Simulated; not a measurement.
# TiF6Ni, RPBE: a self-consistent calculation at fixed positions

Program: an electronic-structure code (development build), plane waves with its own PAW datasets. The cell is a known structure type with other elements put in, at an estimated volume. It was generated, and needn't be a real material.

## Input

Lengths are in Å, energies in eV and positions fractional. Keys for the starting density, mixing and convergence are left out.

```yaml
crystal:
  lattice:
    - [0.0, 4.00684402, 4.00684402]
    - [4.00684402, 0.0, 4.00684402]
    - [4.00684402, 4.00684402, 0.0]
  atoms:
    - { symbol: Ti, position: [0.5, 0.5, 0.5] }
    - { symbol: F, position: [0.24318, 0.24318, 0.75682] }
    - { symbol: F, position: [0.75682, 0.75682, 0.24318] }
    - { symbol: F, position: [0.75682, 0.24318, 0.24318] }
    - { symbol: F, position: [0.24318, 0.75682, 0.75682] }
    - { symbol: F, position: [0.24318, 0.75682, 0.24318] }
    - { symbol: F, position: [0.75682, 0.24318, 0.75682] }
    - { symbol: Ni, position: [0.0, 0.0, 0.0] }
kpoints:
  mp_grid: { grid: [4, 4, 4], shift: [0.0, 0.0, 0.0] }
magnetization:
  spin_polarized: false
scf:
  occupations: { method: fermi_dirac }
  lower_state_search: "off"
hamiltonian:
  pseudopotentials: { kind: paw }
  xc: rpbe
basis:
  ecutwfc: 420
```

## Result

- Free energy: -13214.9663 eV per cell, -1651.8708 eV per atom (its zero depends on the PAW datasets)
- Energy extrapolated to zero smearing: -13214.8682 eV per cell
- Valence electrons: 72
- k-points at the start of the run: 8
- Spin: not polarised

Electrons near each atom are the smooth valence density's integral over a sphere (radii in Å: Ti 1.40, F 0.96, Ni 1.38). The spheres may overlap, only waves up to 11 Å⁻¹ are summed, and the values aren't ionic charges.

| Atom | Electrons |
|---|---|
| Ti 1 | 10.77 |
| F 2 | 6.69 |
| F 3 | 6.69 |
| F 4 | 6.69 |
| F 5 | 6.69 |
| F 6 | 6.69 |
| F 7 | 6.69 |
| Ni 8 | 17.90 |

Long-wave Fourier components of the smooth valence density, as the integral over the cell of the density times exp(-iG·r), in electrons:

| h k l | d, Å | Re | Im |
|---|---|---|---|
| 0 0 1 | 4.627 | 8.10 | 0.00 |
| 0 1 0 | 4.627 | 8.10 | 0.00 |
| 1 0 0 | 4.627 | 8.10 | 0.00 |
| 1 1 1 | 4.627 | 8.10 | 0.00 |
| 0 1 1 | 4.007 | 35.5 | 0.00 |
| 1 0 1 | 4.007 | 35.5 | 0.00 |
| 1 1 0 | 4.007 | 35.5 | 0.00 |
| 1 2 1 | 2.833 | 9.21 | 0.00 |
| 2 1 1 | 2.833 | 9.21 | 0.00 |
| 0 1 -1 | 2.833 | 9.21 | 0.00 |
| 1 0 -1 | 2.833 | 9.21 | 0.00 |
| 1 1 2 | 2.833 | 9.21 | 0.00 |
| 1 -1 0 | 2.833 | 9.21 | 0.00 |
| 0 1 2 | 2.416 | 5.68 | 0.00 |

This state isn't known to be the ground state. Spin polarisation was switched off, and a magnetic state may lie much lower.
